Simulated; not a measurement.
# Cu2O4Cr2, a composed functional: a self-consistent calculation at fixed positions

Program: an electronic-structure code (development build), plane waves with its own PAW datasets. The cell is strained, with displaced atoms. It was generated, and needn't be a real material.

## Input

Lengths are in Å, energies in eV and positions fractional. Keys for the starting density, mixing and convergence are left out.

```yaml
crystal:
  lattice:
    - [2.820755, -0.091921, -0.066885]
    - [-1.489983, 2.56217, -0.101186]
    - [-0.256384, -0.595896, 12.040935]
  atoms:
    - { symbol: Cu, position: [0.320483, 0.659784, 0.248657] }
    - { symbol: Cu, position: [0.659603, 0.325745, 0.751368] }
    - { symbol: O, position: [0.299692, 0.612091, 0.083629] }
    - { symbol: O, position: [0.639175, 0.332074, 0.595582] }
    - { symbol: O, position: [0.345151, 0.741291, 0.40809] }
    - { symbol: O, position: [0.707795, 0.441145, 0.904695] }
    - { symbol: Cr, position: [0.966748, 0.974892, 0.016939] }
    - { symbol: Cr, position: [0.011254, 0.073355, 0.509364] }
kpoints:
  mp_grid: { grid: [5, 5, 1], shift: [0, 0, 0] }
magnetization:
  spin_polarized: false
scf:
  occupations: { method: gaussian, width: 0.0189 }
hamiltonian:
  pseudopotentials: { kind: paw }
  xc: { exchange: pbe, correlation: pbe, exx: { coeff: 0.052 } }
basis:
  ecutwfc: 420
```

## Result

The hybrid ran on the mesh above. Its free energy and density were then corrected to a 7×7×2 mesh, by adding the change that a PBE run showed between the two meshes.

- Free energy: -22271.2840 eV per cell, -2783.9105 eV per atom (its zero depends on the PAW datasets)
- Valence electrons: 90
- k-points at the start of the run: 13
- Spin: not polarised

Electrons near each atom are the smooth valence density's integral over a sphere (radii in Å: Cu 1.40, O 0.95, Cr 1.40). The spheres may overlap, only waves up to 11 Å⁻¹ are summed, and the values aren't ionic charges.

| Atom | Electrons |
|---|---|
| Cu 1 | 18.60 |
| Cu 2 | 18.88 |
| O 3 | 5.90 |
| O 4 | 5.82 |
| O 5 | 5.68 |
| O 6 | 5.69 |
| Cr 7 | 14.98 |
| Cr 8 | 14.48 |

Long-wave Fourier components of the smooth valence density, as its integral over the cell times exp(-iG·r), in electrons:

| h k l | d, Å | Re | Im |
|---|---|---|---|
| 0 0 1 | 11.980 | 0.42 | -0.15 |
| 0 0 2 | 5.990 | -1.71 | -3.70 |
| 0 0 3 | 3.994 | -0.37 | -1.67 |
| 0 0 4 | 2.995 | 34.8 | -6.52 |
| 1 -1 0 | 2.527 | -4.29 | 1.77 |
| 0 1 -1 | 2.502 | -32.5 | 6.42 |
| 0 1 0 | 2.502 | -6.46 | -1.32 |
| 1 -1 1 | 2.477 | 32.0 | -0.35 |
| 1 -1 -1 | 2.468 | -27.0 | -3.10 |
| 0 1 -2 | 2.400 | 26.9 | 1.09 |
| 0 1 1 | 2.399 | 25.5 | 4.46 |
| 0 0 5 | 2.396 | 0.76 | -3.47 |
| 1 0 0 | 2.385 | -3.47 | 0.10 |
| 1 0 -1 | 2.381 | 30.8 | 4.21 |

This state isn't known to be the ground state.
